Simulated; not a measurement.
# Mg2H4, a composed functional: a self-consistent calculation at fixed positions

Program: an electronic-structure code (development build), plane waves with its own PAW datasets. The cell is strained, with displaced atoms. It was generated, and needn't be a real material.

## Input

Lengths are in Å, energies in eV and positions fractional. Keys for the starting density, mixing and convergence are left out.

```yaml
crystal:
  lattice:
    - [4.681781, 0.006316, 0.003605]
    - [0.006316, 4.687969, -0.005707]
    - [0.002387, -0.003779, 3.09883]
  atoms:
    - { symbol: Mg, position: [0.9357, 0.023114, 0.988504] }
    - { symbol: Mg, position: [0.541439, 0.536916, 0.543863] }
    - { symbol: H, position: [0.270389, 0.31931, 0.984285] }
    - { symbol: H, position: [0.245626, 0.813491, 0.496879] }
    - { symbol: H, position: [0.698183, 0.747692, 0.087672] }
    - { symbol: H, position: [0.798864, 0.187129, 0.472375] }
kpoints:
  mp_grid: { grid: [4, 4, 6], shift: [0.0, 0.5, 0.0] }
magnetization:
  spin_polarized: false
scf:
  occupations: { method: fermi_dirac }
  lower_state_search: "off"
hamiltonian:
  pseudopotentials: { kind: paw }
  xc: { exchange: pbe, correlation: lda }
basis:
  ecutwfc: 420
```

## Result

- Free energy: -3939.2105 eV per cell, -656.5351 eV per atom (its zero depends on the PAW datasets)
- Energy extrapolated to zero smearing: -3939.2105 eV per cell
- Valence electrons: 24
- k-points at the start of the run: 48
- Spin: not polarised

Electrons near each atom are the smooth valence density's integral over a sphere (radii in Å: Mg 1.40, H 0.66). The spheres may overlap, only waves up to 11 Å⁻¹ are summed, and the values aren't ionic charges.

| Atom | Electrons |
|---|---|
| Mg 1 | 9.02 |
| Mg 2 | 8.90 |
| H 3 | 0.67 |
| H 4 | 0.68 |
| H 5 | 0.75 |
| H 6 | 0.74 |

Long-wave Fourier components of the smooth valence density, as its integral over the cell times exp(-iG·r), in electrons:

| h k l | d, Å | Re | Im |
|---|---|---|---|
| 0 1 0 | 4.688 | 0.47 | 0.81 |
| 1 0 0 | 4.682 | -0.51 | 5.13 |
| 1 1 0 | 3.317 | 13.7 | -1.63 |
| 1 -1 0 | 3.308 | 13.8 | 4.39 |
| 0 0 1 | 3.099 | 0.12 | 1.94 |
| 0 1 -1 | 2.588 | 11.8 | -1.05 |
| 1 0 1 | 2.586 | 11.6 | -0.34 |
| 1 0 -1 | 2.582 | 11.7 | 2.14 |
| 0 1 1 | 2.582 | 11.8 | -3.75 |
| 0 2 0 | 2.344 | 9.69 | -4.24 |
| 2 0 0 | 2.341 | 7.50 | 1.58 |
| 1 1 -1 | 2.265 | -2.13 | 2.64 |
| 1 -1 1 | 2.265 | 1.49 | 5.48 |
| 1 1 1 | 2.264 | -1.05 | 6.82 |

This state isn't known to be the ground state.
